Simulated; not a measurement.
# Cs2F6Co, a composed functional: a self-consistent calculation at fixed positions

Program: an electronic-structure code (development build), plane waves with its own PAW datasets. The cell is disordered. It was generated, and needn't be a real material.

## Input

Lengths are in Å, energies in eV and positions fractional. Keys for the starting density, mixing and convergence are left out.

```yaml
crystal:
  lattice:
    - [5.424978, 0.789202, 0.520567]
    - [0.113985, 5.660227, 0.571959]
    - [-1.354324, -0.71489, 5.78178]
  atoms:
    - { symbol: Cs, position: [0.890591, 0.193506, 0.39865] }
    - { symbol: Cs, position: [0.451617, 0.888387, 0.89235] }
    - { symbol: F, position: [0.199376, 0.64994, 0.497928] }
    - { symbol: F, position: [0.387152, 0.844304, 0.396698] }
    - { symbol: F, position: [0.510542, 0.376031, 0.795168] }
    - { symbol: F, position: [0.01137, 0.718178, 0.193128] }
    - { symbol: F, position: [0.908695, 0.090659, 0.894194] }
    - { symbol: F, position: [0.378724, 0.35068, 0.512432] }
    - { symbol: Co, position: [0.309636, 0.419853, 0.14808] }
kpoints:
  mp_grid: { grid: [4, 3, 3], shift: [0.5, 0.5, 0.0] }
magnetization:
  spin_polarized: false
scf:
  occupations: { method: gaussian, width: 0.0123 }
  lower_state_search: "off"
hamiltonian:
  pseudopotentials: { kind: paw }
  xc: { exchange: slater, correlation: lda }
basis:
  ecutwfc: 420
```

## Result

- Free energy: -20824.2784 eV per cell, -2313.8087 eV per atom (its zero depends on the PAW datasets)
- Energy extrapolated to zero smearing: -20824.2760 eV per cell
- Valence electrons: 77
- k-points at the start of the run: 18
- Spin: not polarised

Electrons near each atom are the smooth valence density's integral over a sphere (radii in Å: Cs 1.40, F 0.96, Co 1.39). The spheres may overlap, only waves up to 11 Å⁻¹ are summed, and the values aren't ionic charges.

| Atom | Electrons |
|---|---|
| Cs 1 | 6.66 |
| Cs 2 | 6.67 |
| F 3 | 6.49 |
| F 4 | 6.51 |
| F 5 | 6.53 |
| F 6 | 6.53 |
| F 7 | 6.55 |
| F 8 | 6.54 |
| Co 9 | 15.74 |

Long-wave Fourier components of the smooth valence density, as the integral over the cell of the density times exp(-iG·r), in electrons:

| h k l | d, Å | Re | Im |
|---|---|---|---|
| 0 0 1 | 5.915 | 0.12 | -11.3 |
| 0 1 0 | 5.606 | -10.6 | -5.38 |
| 1 0 0 | 5.366 | -8.57 | -23.2 |
| 1 0 -1 | 4.300 | 13.9 | 11.6 |
| 1 1 0 | 4.254 | 13.6 | 22.4 |
| 0 1 -1 | 4.070 | -4.28 | -12.9 |
| 0 1 1 | 4.067 | 6.48 | 5.22 |
| 1 0 1 | 3.713 | -11.0 | -1.72 |
| 1 1 -1 | 3.662 | -12.6 | -1.87 |
| 1 -1 0 | 3.584 | 4.57 | 11.6 |
| 1 1 1 | 3.277 | 6.65 | 10.5 |
| 1 -1 -1 | 3.207 | 6.43 | 1.55 |
| 0 0 2 | 2.957 | 2.65 | 2.96 |
| 1 -1 1 | 2.941 | 14.7 | 3.52 |

This state isn't known to be the ground state. Spin polarisation was switched off, and a magnetic state may lie much lower.
